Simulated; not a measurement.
# GdGa2, PBEsol with spin-orbit coupling: a self-consistent calculation at fixed positions

Program: an electronic-structure code (development build), plane waves with its own PAW datasets. The cell matches entry 1522685 of the Crystallography Open Database, at 0.991 times its volume per atom.

## Input

Lengths are in Å, energies in eV and positions fractional. Keys for the starting density, mixing and convergence are left out.

```yaml
crystal:
  lattice:
    - [4.21011806, 0.0, 0.0]
    - [-2.10505903, 3.64607389, 0.0]
    - [0.0, 0.0, 4.12438039]
  atoms:
    - { symbol: Gd, position: [0.0, 0.0, 0.0], spin: 7, spin_axis: [1.0, 0.0, 0.0] }
    - { symbol: Ga, position: [0.3333, 0.6667, 0.5] }
    - { symbol: Ga, position: [0.6666, 0.3333, 0.5] }
kpoints:
  mp_grid: { grid: [5, 5, 5], shift: [0.0, 0.0, 0.0] }
magnetization:
  noncollinear: true
  spin_orbit: true
scf:
  occupations: { method: fermi_dirac }
hamiltonian:
  pseudopotentials: { kind: paw_fr }
  xc: pbesol
basis:
  ecutwfc: 420
```

## Result

- Free energy: -16726.5848 eV per cell, -5575.5283 eV per atom (its zero depends on the PAW datasets)
- Energy extrapolated to zero smearing: -16726.5621 eV per cell
- Valence electrons: 44
- k-points at the start of the run: 35
- Spin: spinor wavefunctions
- Total spin moment of the cell: about (7.0, 0.0, 0.0) μB

Electrons near each atom are the smooth valence density's integral over a sphere (radii in Å: Gd 1.40, Ga 1.40). The spheres may overlap, only waves up to 11 Å⁻¹ are summed, and the values aren't ionic charges. The spin moments are the program's own, under a smooth weight round each atom that overlaps its neighbours', so an atom can show some of a neighbour's spin and they needn't add up to the total.

| Atom | Electrons | Spin moment (x, y, z), μB |
|---|---|---|
| Gd 1 | 15.70 | 6.62, 0.00, 0.00 |
| Ga 2 | 12.35 | -0.01, 0.00, 0.00 |
| Ga 3 | 12.35 | -0.01, 0.00, 0.00 |

Long-wave Fourier components of the smooth valence density, as its integral over the cell times exp(-iG·r), in electrons:

| h k l | d, Å | Re | Im |
|---|---|---|---|
| 0 0 1 | 4.124 | -8.03 | 0.00 |
| 0 1 0 | 3.646 | 1.97 | 0.00 |
| 1 0 0 | 3.646 | 1.97 | 0.00 |
| 1 -1 0 | 3.646 | 1.97 | 0.00 |
| 0 1 1 | 2.732 | 18.1 | 0.00 |
| 0 1 -1 | 2.732 | 18.1 | 0.00 |
| 1 0 1 | 2.732 | 18.1 | 0.00 |
| 1 0 -1 | 2.732 | 18.1 | 0.00 |
| 1 -1 1 | 2.732 | 18.1 | 0.00 |
| 1 -1 -1 | 2.732 | 18.1 | 0.00 |
| 1 1 0 | 2.105 | 21.3 | 0.00 |
| 1 -2 0 | 2.105 | 21.3 | 0.00 |
| 2 -1 0 | 2.105 | 21.3 | 0.01 |
| 0 0 2 | 2.062 | 20.9 | 0.00 |

This state isn't known to be the ground state.
